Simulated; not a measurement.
# Pb8O8Se, r2SCAN: a self-consistent calculation at fixed positions

Program: an electronic-structure code (development build), plane waves with its own PAW datasets. The cell is a crystal's, with a point defect. It was generated, and needn't be a real material.

## Input

Lengths are in Å, energies in eV and positions fractional. Keys for the starting density, mixing and convergence are left out.

```yaml
crystal:
  lattice:
    - [4.172962, 0.013228, -5.360445]
    - [-0.099976, 8.247444, -0.099935]
    - [4.174715, -0.113204, 5.361831]
  atoms:
    - { symbol: Pb, position: [0.997123, 0.166157, 0.238545] }
    - { symbol: Pb, position: [0.955297, 0.62093, 0.194563] }
    - { symbol: Pb, position: [0.522718, 0.139919, 0.746287] }
    - { symbol: Pb, position: [0.512438, 0.650618, 0.738258] }
    - { symbol: Pb, position: [0.522063, 0.394166, 0.292457] }
    - { symbol: Pb, position: [0.500565, 0.857162, 0.225171] }
    - { symbol: Pb, position: [0.999214, 0.337049, 0.717522] }
    - { symbol: Pb, position: [0.999091, 0.880467, 0.768779] }
    - { symbol: O, position: [0.389692, 0.111175, 0.359867] }
    - { symbol: O, position: [0.370355, 0.621566, 0.3788] }
    - { symbol: O, position: [0.891617, 0.151979, 0.862984] }
    - { symbol: O, position: [0.904521, 0.641213, 0.882982] }
    - { symbol: O, position: [0.143887, 0.382321, 0.131032] }
    - { symbol: O, position: [0.14168, 0.857611, 0.161831] }
    - { symbol: O, position: [0.64576, 0.373648, 0.614149] }
    - { symbol: O, position: [0.643396, 0.856461, 0.669312] }
    - { symbol: Se, position: [0.707465, 0.419309, 0.998843] }
kpoints:
  mp_grid: { grid: [3, 3, 3], shift: [0.0, 0.0, 0.5] }
magnetization:
  spin_polarized: false
scf:
  occupations: { method: fermi_dirac, width: 0.011 }
  lower_state_search: "off"
hamiltonian:
  pseudopotentials: { kind: paw }
  xc: r2scan
basis:
  ecutwfc: 500
```

## Result

- Free energy: -105385.1294 eV per cell, -6199.1253 eV per atom (its zero depends on the PAW datasets)
- Energy extrapolated to zero smearing: -105385.1294 eV per cell
- Valence electrons: 176
- k-points at the start of the run: 14
- Spin: not polarised

Electrons near each atom are the smooth valence density's integral over a sphere (radii in Å: Pb 1.40, O 0.95, Se 1.40). The spheres may overlap, only waves up to 11 Å⁻¹ are summed, and the values aren't ionic charges.

| Atom | Electrons |
|---|---|
| Pb 1 | 11.84 |
| Pb 2 | 12.14 |
| Pb 3 | 11.83 |
| Pb 4 | 12.05 |
| Pb 5 | 11.96 |
| Pb 6 | 11.79 |
| Pb 7 | 11.97 |
| Pb 8 | 11.86 |
| O 9 | 5.49 |
| O 10 | 5.54 |
| O 11 | 5.67 |
| O 12 | 5.65 |
| O 13 | 5.55 |
| O 14 | 5.52 |
| O 15 | 5.64 |
| O 16 | 5.65 |
| Se 17 | 15.26 |

Long-wave Fourier components of the smooth valence density, as its integral over the cell times exp(-iG·r), in electrons:

| h k l | d, Å | Re | Im |
|---|---|---|---|
| 0 1 0 | 8.244 | -15.9 | -7.86 |
| 1 0 0 | 6.586 | -3.07 | 20.9 |
| 0 0 1 | 6.585 | 16.1 | 0.40 |
| 1 0 -1 | 5.360 | 44.2 | 11.5 |
| 0 1 -1 | 5.232 | -9.91 | -5.69 |
| 1 -1 0 | 5.156 | -3.56 | -9.74 |
| 1 1 0 | 5.135 | 10.5 | -18.2 |
| 0 1 1 | 5.063 | -7.73 | 7.17 |
| 1 1 -1 | 4.544 | 6.14 | -9.39 |
| 1 -1 -1 | 4.445 | -2.25 | -15.7 |
| 1 0 1 | 4.173 | -0.28 | 13.7 |
| 0 2 0 | 4.122 | -9.50 | 11.3 |
| 1 -1 1 | 3.760 | -8.84 | -10.7 |
| 1 1 1 | 3.688 | -1.55 | -4.50 |

This state isn't known to be the ground state.
